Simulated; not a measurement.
# Se8Sr4Ge2, r2SCAN: a self-consistent calculation at fixed positions

Program: an electronic-structure code (development build), plane waves with its own PAW datasets. The cell matches entry 1536638 of the Crystallography Open Database, at 0.994 times its volume per atom.

## Input

Lengths are in Å, energies in eV and positions fractional. Keys for the starting density, mixing and convergence are left out.

```yaml
crystal:
  lattice:
    - [-10.264742, 0.0, 0.0]
    - [0.0, -5.261629, 3.698561]
    - [0.0, 5.261629, 3.698561]
  atoms:
    - { symbol: Se, position: [0.4381, 0.1397, 0.5761] }
    - { symbol: Se, position: [0.5619, 0.5761, 0.1397] }
    - { symbol: Se, position: [0.0619, 0.1397, 0.5761] }
    - { symbol: Se, position: [0.9381, 0.5761, 0.1397] }
    - { symbol: Sr, position: [0.75, 0.3625, 0.7417] }
    - { symbol: Sr, position: [0.25, 0.7417, 0.3625] }
    - { symbol: Se, position: [0.75, 0.8363, 0.6957] }
    - { symbol: Se, position: [0.25, 0.6957, 0.8363] }
    - { symbol: Ge, position: [0.75, 0.7632, 0.3122] }
    - { symbol: Ge, position: [0.25, 0.3122, 0.7632] }
    - { symbol: Se, position: [0.75, 0.1121, 0.2645] }
    - { symbol: Se, position: [0.25, 0.2645, 0.1121] }
    - { symbol: Sr, position: [0.0, 0.0, 0.0] }
    - { symbol: Sr, position: [0.5, 0.0, 0.0] }
kpoints:
  mp_grid: { grid: [2, 3, 3], shift: [0.5, 0.0, 0.0] }
magnetization:
  spin_polarized: false
scf:
  occupations: { method: cold, width: 0.0112 }
  lower_state_search: "off"
hamiltonian:
  pseudopotentials: { kind: paw }
  xc: r2scan
basis:
  ecutwfc: 500
```

## Result

- Free energy: -66672.3926 eV per cell, -4762.3138 eV per atom (its zero depends on the PAW datasets)
- Energy extrapolated to zero smearing: -66672.3926 eV per cell
- Valence electrons: 196
- k-points at the start of the run: 4
- Spin: not polarised

Electrons near each atom are the smooth valence density's integral over a sphere (radii in Å: Se 1.40, Sr 1.40, Ge 1.40). The spheres may overlap, only waves up to 11 Å⁻¹ are summed, and the values aren't ionic charges.

| Atom | Electrons |
|---|---|
| Se 1 | 15.09 |
| Se 2 | 15.09 |
| Se 3 | 15.09 |
| Se 4 | 15.09 |
| Sr 5 | 7.99 |
| Sr 6 | 7.99 |
| Se 7 | 15.14 |
| Se 8 | 15.14 |
| Ge 9 | 13.17 |
| Ge 10 | 13.17 |
| Se 11 | 15.22 |
| Se 12 | 15.22 |
| Sr 13 | 8.01 |
| Sr 14 | 8.01 |

Long-wave Fourier components of the smooth valence density, as its integral over the cell times exp(-iG·r), in electrons:

| h k l | d, Å | Re | Im |
|---|---|---|---|
| 0 0 1 | 6.052 | 11.6 | -3.97 |
| 0 1 0 | 6.052 | 11.6 | -3.97 |
| 0 1 -1 | 5.262 | -36.5 | 0.00 |
| 1 0 1 | 5.213 | 27.0 | -8.83 |
| 1 0 -1 | 5.213 | -27.0 | -8.83 |
| 1 1 0 | 5.213 | -27.0 | 8.83 |
| 1 -1 0 | 5.213 | 27.0 | 8.83 |
| 2 0 0 | 5.132 | -39.7 | 0.00 |
| 1 1 -1 | 4.682 | 4.35 | 0.00 |
| 1 -1 1 | 4.682 | -4.35 | 0.00 |
| 2 0 1 | 3.914 | 4.05 | -9.71 |
| 2 0 -1 | 3.914 | 4.05 | 9.71 |
| 2 1 0 | 3.914 | 4.05 | -9.71 |
| 2 -1 0 | 3.914 | 4.05 | 9.71 |

This state isn't known to be the ground state.
